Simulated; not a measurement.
# O4Cu2Ag2, a composed functional: a self-consistent calculation at fixed positions

Program: an electronic-structure code (development build), plane waves with its own PAW datasets. The cell matches entry 1509290 of the Crystallography Open Database, at 1.015 times its volume per atom.

## Input

Lengths are in Å, energies in eV and positions fractional. Keys for the starting density, mixing and convergence are left out.

```yaml
crystal:
  lattice:
    - [5.89452853, 0.0, 0.0]
    - [0.0, 2.81999181, 0.0]
    - [-1.89787197, 0.0, 5.80447812]
  atoms:
    - { symbol: O, position: [0.2969, 0.504, 0.3561] }
    - { symbol: O, position: [0.7031, 0.004, 0.1439] }
    - { symbol: O, position: [0.7031, 0.496, 0.6439] }
    - { symbol: O, position: [0.2969, 0.996, 0.8561] }
    - { symbol: Cu, position: [0.5, 0.0, 0.5] }
    - { symbol: Cu, position: [0.5, 0.5, 0.0] }
    - { symbol: Ag, position: [0.0, 0.0, 0.0] }
    - { symbol: Ag, position: [0.0, 0.5, 0.5] }
kpoints:
  mp_grid: { grid: [3, 6, 3], shift: [0.0, 0.0, 0.5] }
magnetization:
  spin_polarized: false
scf:
  occupations: { method: fermi_dirac, width: 0.0724 }
  lower_state_search: "off"
hamiltonian:
  pseudopotentials: { kind: paw }
  xc: { exchange: b88, correlation: lyp }
basis:
  ecutwfc: 420
```

## Result

- Free energy: -30750.6430 eV per cell, -3843.8304 eV per atom (its zero depends on the PAW datasets)
- Energy extrapolated to zero smearing: -30750.6240 eV per cell
- Valence electrons: 100
- k-points at the start of the run: 20
- Spin: not polarised

Electrons near each atom are the smooth valence density's integral over a sphere (radii in Å: O 0.95, Cu 1.40, Ag 1.40). The spheres may overlap, only waves up to 11 Å⁻¹ are summed, and the values aren't ionic charges.

| Atom | Electrons |
|---|---|
| O 1 | 5.60 |
| O 2 | 5.60 |
| O 3 | 5.60 |
| O 4 | 5.60 |
| Cu 5 | 19.43 |
| Cu 6 | 19.43 |
| Ag 7 | 17.99 |
| Ag 8 | 17.99 |

Long-wave Fourier components of the smooth valence density, as its integral over the cell times exp(-iG·r), in electrons:

| h k l | d, Å | Re | Im |
|---|---|---|---|
| 1 0 0 | 5.603 | -7.72 | 0.00 |
| 1 0 -2 | 2.983 | -18.6 | 0.00 |
| 0 0 2 | 2.902 | 48.9 | 0.00 |
| 2 0 0 | 2.801 | 37.8 | 0.00 |
| 0 1 1 | 2.537 | 5.03 | 0.00 |
| 0 1 -1 | 2.537 | 5.03 | 0.00 |
| 1 1 0 | 2.519 | 0.37 | 0.00 |
| 1 -1 0 | 2.519 | -0.37 | 0.00 |
| 1 1 -1 | 2.438 | 33.1 | 0.00 |
| 1 -1 -1 | 2.438 | 33.1 | 0.00 |
| 2 0 -2 | 2.428 | 58.1 | 0.00 |
| 1 0 2 | 2.301 | 9.02 | 0.00 |
| 1 1 1 | 2.201 | 51.2 | 0.00 |
| 1 -1 1 | 2.201 | 51.2 | 0.00 |

This state isn't known to be the ground state.
